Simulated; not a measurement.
# Ag2Cd4Ga2S8, PBE: a self-consistent calculation at fixed positions

Program: an electronic-structure code (development build), plane waves with its own PAW datasets. The cell is strained, with displaced atoms. It was generated, and needn't be a real material.

## Input

Lengths are in Å, energies in eV and positions fractional. Keys for the starting density, mixing and convergence are left out.

```yaml
crystal:
  lattice:
    - [8.173961, 0.106491, -0.089765]
    - [0.09079, 7.003728, -0.009942]
    - [-0.072803, -0.009458, 6.751983]
  atoms:
    - { symbol: Ag, position: [0.001697, 0.305257, 0.515269] }
    - { symbol: Ag, position: [0.488681, 0.64759, 0.002033] }
    - { symbol: Cd, position: [0.262923, 0.815437, 0.488367] }
    - { symbol: Cd, position: [0.245082, 0.172252, 0.040129] }
    - { symbol: Cd, position: [0.754596, 0.820784, 0.515283] }
    - { symbol: Cd, position: [0.736504, 0.179918, 0.015034] }
    - { symbol: Ga, position: [0.494277, 0.322125, 0.485468] }
    - { symbol: Ga, position: [0.002639, 0.677552, 0.023749] }
    - { symbol: S, position: [0.282563, 0.188154, 0.397688] }
    - { symbol: S, position: [0.23043, 0.841607, 0.875567] }
    - { symbol: S, position: [0.723546, 0.155574, 0.413842] }
    - { symbol: S, position: [0.763926, 0.845352, 0.903388] }
    - { symbol: S, position: [0.981859, 0.681116, 0.372959] }
    - { symbol: S, position: [0.494427, 0.321511, 0.850194] }
    - { symbol: S, position: [0.508554, 0.645907, 0.380715] }
    - { symbol: S, position: [0.967814, 0.344144, 0.887898] }
kpoints:
  mp_grid: { grid: [3, 3, 3], shift: [0.5, 0.5, 0.5] }
magnetization:
  spin_polarized: false
scf:
  occupations: { method: fermi_dirac }
  lower_state_search: "off"
hamiltonian:
  pseudopotentials: { kind: paw }
  xc: pbe
basis:
  ecutwfc: 420
```

## Result

- Free energy: -62989.1955 eV per cell, -3936.8247 eV per atom (its zero depends on the PAW datasets)
- Energy extrapolated to zero smearing: -62989.1954 eV per cell
- Valence electrons: 192
- k-points at the start of the run: 14
- Spin: not polarised

Electrons near each atom are the smooth valence density's integral over a sphere (radii in Å: Ag 1.40, Cd 1.40, Ga 1.40, S 1.32). The spheres may overlap, only waves up to 11 Å⁻¹ are summed, and the values aren't ionic charges.

| Atom | Electrons |
|---|---|
| Ag 1 | 17.98 |
| Ag 2 | 18.01 |
| Cd 3 | 18.70 |
| Cd 4 | 18.70 |
| Cd 5 | 18.87 |
| Cd 6 | 18.83 |
| Ga 7 | 12.42 |
| Ga 8 | 11.92 |
| S 9 | 5.56 |
| S 10 | 5.29 |
| S 11 | 5.41 |
| S 12 | 5.33 |
| S 13 | 5.40 |
| S 14 | 5.37 |
| S 15 | 5.40 |
| S 16 | 5.32 |

Long-wave Fourier components of the smooth valence density, as the integral over the cell of the density times exp(-iG·r), in electrons:

| h k l | d, Å | Re | Im |
|---|---|---|---|
| 1 0 0 | 8.171 | -2.94 | -0.16 |
| 0 1 0 | 7.002 | 4.86 | -2.52 |
| 0 0 1 | 6.751 | -1.46 | -5.97 |
| 1 1 0 | 5.386 | 4.33 | -4.31 |
| 1 0 -1 | 5.261 | -2.28 | -2.00 |
| 1 -1 0 | 5.250 | 2.96 | 6.19 |
| 1 0 1 | 5.150 | -12.8 | 1.86 |
| 0 1 -1 | 4.866 | -1.30 | -10.3 |
| 0 1 1 | 4.854 | -4.18 | -11.9 |
| 1 1 -1 | 4.244 | 6.02 | 0.12 |
| 1 1 1 | 4.178 | 8.79 | 2.85 |
| 1 -1 -1 | 4.169 | 7.29 | -2.05 |
| 1 -1 1 | 4.120 | -2.71 | -4.78 |
| 2 0 0 | 4.085 | -11.9 | 4.34 |

This state isn't known to be the ground state.
